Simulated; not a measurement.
# Si, r2SCAN: a self-consistent calculation at fixed positions

Program: an electronic-structure code (development build), plane waves with its own PAW datasets. The cell is a known structure type with other elements put in, at an estimated volume. It was generated, and needn't be a real material.

## Input

Lengths are in Å, energies in eV and positions fractional. Keys for the starting density, mixing and convergence are left out.

```yaml
crystal:
  lattice:
    - [-1.553154, 1.553154, 1.553154]
    - [1.553154, -1.553154, 1.553154]
    - [1.553154, 1.553154, -1.553154]
  atoms:
    - { symbol: Si, position: [0.0, 0.0, 0.0] }
kpoints:
  mp_grid: { grid: [8, 8, 8], shift: [0.0, 0.0, 0.0] }
magnetization:
  spin_polarized: false
scf:
  occupations: { method: fermi_dirac }
  lower_state_search: "off"
hamiltonian:
  pseudopotentials: { kind: paw }
  xc: r2scan
basis:
  ecutwfc: 500
```

## Result

- Free energy: -638.3366 eV per cell, -638.3366 eV per atom (its zero depends on the PAW datasets)
- Energy extrapolated to zero smearing: -638.3223 eV per cell
- Valence electrons: 4
- k-points at the start of the run: 29
- Spin: not polarised

Electrons near each atom are the smooth valence density's integral over a sphere (radii in Å: Si 1.40). The spheres may overlap, only waves up to 11 Å⁻¹ are summed, and the values aren't ionic charges.

| Atom | Electrons |
|---|---|
| Si 1 | 3.30 |

Long-wave Fourier components of the smooth valence density, as its integral over the cell times exp(-iG·r), in electrons:

| h k l | d, Å | Re | Im |
|---|---|---|---|
| 0 0 1 | 2.196 | 0.16 | 0.00 |
| 0 1 0 | 2.196 | 0.16 | 0.00 |
| 0 1 -1 | 2.196 | 0.16 | 0.00 |
| 1 0 0 | 2.196 | 0.16 | 0.00 |
| 1 0 -1 | 2.196 | 0.16 | 0.00 |
| 1 -1 0 | 2.196 | 0.16 | 0.00 |
| 1 1 -1 | 1.553 | -0.20 | 0.00 |
| 1 -1 1 | 1.553 | -0.20 | 0.00 |
| 1 -1 -1 | 1.553 | -0.20 | 0.00 |
| 0 1 1 | 1.268 | -0.12 | 0.00 |
| 0 1 -2 | 1.268 | -0.12 | 0.00 |
| 1 0 1 | 1.268 | -0.12 | 0.00 |
| 1 0 -2 | 1.268 | -0.12 | 0.00 |
| 1 -2 0 | 1.268 | -0.12 | 0.00 |

This state isn't known to be the ground state.
